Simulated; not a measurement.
# ZnTm, PBE: a self-consistent calculation at fixed positions

Program: an electronic-structure code (development build), plane waves with its own PAW datasets. The cell is a known structure type with other elements put in, then strained and with its atoms displaced. It was generated, and needn't be a real material.

## Input

Lengths are in Å, energies in eV and positions fractional. Keys for the starting density, mixing and convergence are left out.

```yaml
crystal:
  lattice:
    - [0.002345, 2.754917, 2.810073]
    - [2.74786, 0.010205, 2.802213]
    - [2.716427, 2.715624, 0.041639]
  atoms:
    - { symbol: Zn, position: [0.972895, 0.995033, 0.034752] }
    - { symbol: Tm, position: [0.4474, 0.538948, 0.534251] }
kpoints:
  mp_grid: { grid: [6, 6, 6], shift: [0.0, 0.0, 0.0] }
magnetization:
  spin_polarized: false
scf:
  occupations: { method: fermi_dirac }
  lower_state_search: "off"
hamiltonian:
  pseudopotentials: { kind: paw }
  xc: pbe
basis:
  ecutwfc: 420
```

## Result

- Free energy: -16229.9612 eV per cell, -8114.9806 eV per atom (its zero depends on the PAW datasets)
- Energy extrapolated to zero smearing: -16229.7768 eV per cell
- Valence electrons: 35
- k-points at the start of the run: 112
- Spin: not polarised

Electrons near each atom are the smooth valence density's integral over a sphere (radii in Å: Zn 1.40, Tm 1.40). The spheres may overlap, only waves up to 11 Å⁻¹ are summed, and the values aren't ionic charges.

| Atom | Electrons |
|---|---|
| Zn 1 | 11.48 |
| Tm 2 | 21.01 |

Long-wave Fourier components of the smooth valence density, as its integral over the cell times exp(-iG·r), in electrons:

| h k l | d, Å | Re | Im |
|---|---|---|---|
| 1 1 1 | 3.194 | -7.46 | 1.97 |
| 1 0 0 | 3.191 | -6.84 | -3.83 |
| 0 1 0 | 3.179 | -7.10 | 4.24 |
| 0 0 1 | 3.131 | -7.35 | 1.58 |
| 1 1 0 | 2.785 | 22.9 | 2.91 |
| 0 1 1 | 2.731 | 21.1 | -8.06 |
| 1 0 1 | 2.730 | 22.7 | 1.32 |
| 2 1 1 | 1.967 | 17.4 | 3.25 |
| 1 2 1 | 1.962 | 16.9 | -4.10 |
| 1 -1 0 | 1.941 | 15.6 | 7.02 |
| 1 0 -1 | 1.938 | 15.4 | 8.21 |
| 0 1 -1 | 1.932 | 17.2 | 1.18 |
| 1 1 2 | 1.920 | 16.5 | -5.21 |
| 2 2 1 | 1.686 | -4.31 | 1.42 |

This state isn't known to be the ground state.
